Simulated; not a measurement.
# SrF2, a composed functional: a self-consistent calculation at fixed positions

Program: an electronic-structure code (development build), plane waves with its own PAW datasets. The system is an isolated atom, molecule or cluster in a periodic box.

## Input

Lengths are in Å, energies in eV and positions fractional. Keys for the starting density, mixing and convergence are left out.

```yaml
crystal:
  lattice:
    - [14.316766, 0.0, 0.0]
    - [0.0, 13.46085, 0.0]
    - [0.0, 0.0, 13.861653]
  atoms:
    - { symbol: Sr, position: [0.499154078, 0.502610636, 0.497871287] }
    - { symbol: F, position: [0.388850647, 0.58642405, 0.598382423] }
    - { symbol: F, position: [0.611149353, 0.41357595, 0.401617577] }
kpoints:
  mp_grid: { grid: [1, 1, 1], shift: [0.0, 0.0, 0.0] }
magnetization:
  spin_polarized: false
scf:
  occupations: { method: gaussian, width: 0.1097 }
  lower_state_search: "off"
hamiltonian:
  pseudopotentials: { kind: paw }
  xc: { exchange: pbe, correlation: lyp }
basis:
  ecutwfc: 420
```

## Result

- Free energy: -5164.1999 eV per cell, -1721.4000 eV per atom (its zero depends on the PAW datasets)
- Energy extrapolated to zero smearing: -5164.1999 eV per cell
- Valence electrons: 24
- k-points at the start of the run: 1
- Spin: not polarised

Electrons near each atom are the smooth valence density's integral over a sphere (radii in Å: Sr 1.40, F 0.96). The spheres may overlap, only waves up to 11 Å⁻¹ are summed, and the values aren't ionic charges.

| Atom | Electrons |
|---|---|
| Sr 1 | 7.93 |
| F 2 | 6.61 |
| F 3 | 6.61 |

Long-wave Fourier components of the smooth valence density, as its integral over the cell times exp(-iG·r), in electrons:

| h k l | d, Å | Re | Im |
|---|---|---|---|
| 1 0 0 | 14.317 | -20.0 | -0.04 |
| 0 0 1 | 13.862 | -20.7 | -0.11 |
| 0 1 0 | 13.461 | -21.3 | 0.13 |
| 1 0 1 | 9.959 | 23.0 | 0.15 |
| 1 0 -1 | 9.959 | 11.8 | -0.07 |
| 1 1 0 | 9.807 | 22.8 | -0.09 |
| 1 -1 0 | 9.807 | 12.9 | 0.17 |
| 0 1 1 | 9.657 | 14.0 | -0.02 |
| 0 1 -1 | 9.657 | 22.9 | -0.24 |
| 1 1 1 | 8.006 | -21.0 | -0.02 |
| 1 1 -1 | 8.006 | -18.3 | 0.19 |
| 1 -1 1 | 8.006 | -19.8 | -0.27 |
| 1 -1 -1 | 8.006 | -3.61 | -0.06 |
| 2 0 0 | 7.158 | 10.2 | 0.08 |

This state isn't known to be the ground state.
